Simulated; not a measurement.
# HgY, r2SCAN: a self-consistent calculation at fixed positions

Program: an electronic-structure code (development build), plane waves with its own PAW datasets. The cell matches entry 1538589 of the Crystallography Open Database, at 1.030 times its volume per atom.

## Input

Lengths are in Å, energies in eV and positions fractional. Keys for the starting density, mixing and convergence are left out.

```yaml
crystal:
  lattice:
    - [3.71676132, 0.0, 0.0]
    - [0.0, 3.71676132, 0.0]
    - [0.0, 0.0, 3.71676132]
  atoms:
    - { symbol: Hg, position: [0.0, 0.0, 0.0] }
    - { symbol: "Y", position: [0.5, 0.5, 0.5] }
kpoints:
  mp_grid: { grid: [5, 5, 5], shift: [0.0, 0.0, 0.0] }
magnetization:
  spin_polarized: false
scf:
  occupations: { method: gaussian, width: 0.0977 }
  lower_state_search: "off"
hamiltonian:
  pseudopotentials: { kind: paw }
  xc: r2scan
basis:
  ecutwfc: 500
```

## Result

- Free energy: -17688.6718 eV per cell, -8844.3359 eV per atom (its zero depends on the PAW datasets)
- Energy extrapolated to zero smearing: -17688.6611 eV per cell
- Valence electrons: 31
- k-points at the start of the run: 10
- Spin: not polarised

Electrons near each atom are the smooth valence density's integral over a sphere (radii in Å: Hg 1.40, Y 1.40). The spheres may overlap, only waves up to 11 Å⁻¹ are summed, and the values aren't ionic charges.

| Atom | Electrons |
|---|---|
| Hg 1 | 18.70 |
| Y 2 | 8.77 |

Long-wave Fourier components of the smooth valence density, as its integral over the cell times exp(-iG·r), in electrons:

| h k l | d, Å | Re | Im |
|---|---|---|---|
| 0 0 1 | 3.717 | 8.18 | 0.00 |
| 0 1 0 | 3.717 | 8.18 | 0.00 |
| 1 0 0 | 3.717 | 8.18 | 0.00 |
| 0 1 1 | 2.628 | 15.4 | 0.00 |
| 0 1 -1 | 2.628 | 15.4 | 0.00 |
| 1 0 1 | 2.628 | 15.4 | 0.00 |
| 1 0 -1 | 2.628 | 15.4 | 0.00 |
| 1 1 0 | 2.628 | 15.4 | 0.00 |
| 1 -1 0 | 2.628 | 15.4 | 0.00 |
| 1 1 1 | 2.146 | 5.19 | 0.00 |
| 1 1 -1 | 2.146 | 5.19 | 0.00 |
| 1 -1 1 | 2.146 | 5.19 | 0.00 |
| 1 -1 -1 | 2.146 | 5.19 | 0.00 |
| 0 0 2 | 1.858 | 9.24 | 0.00 |

This state isn't known to be the ground state.
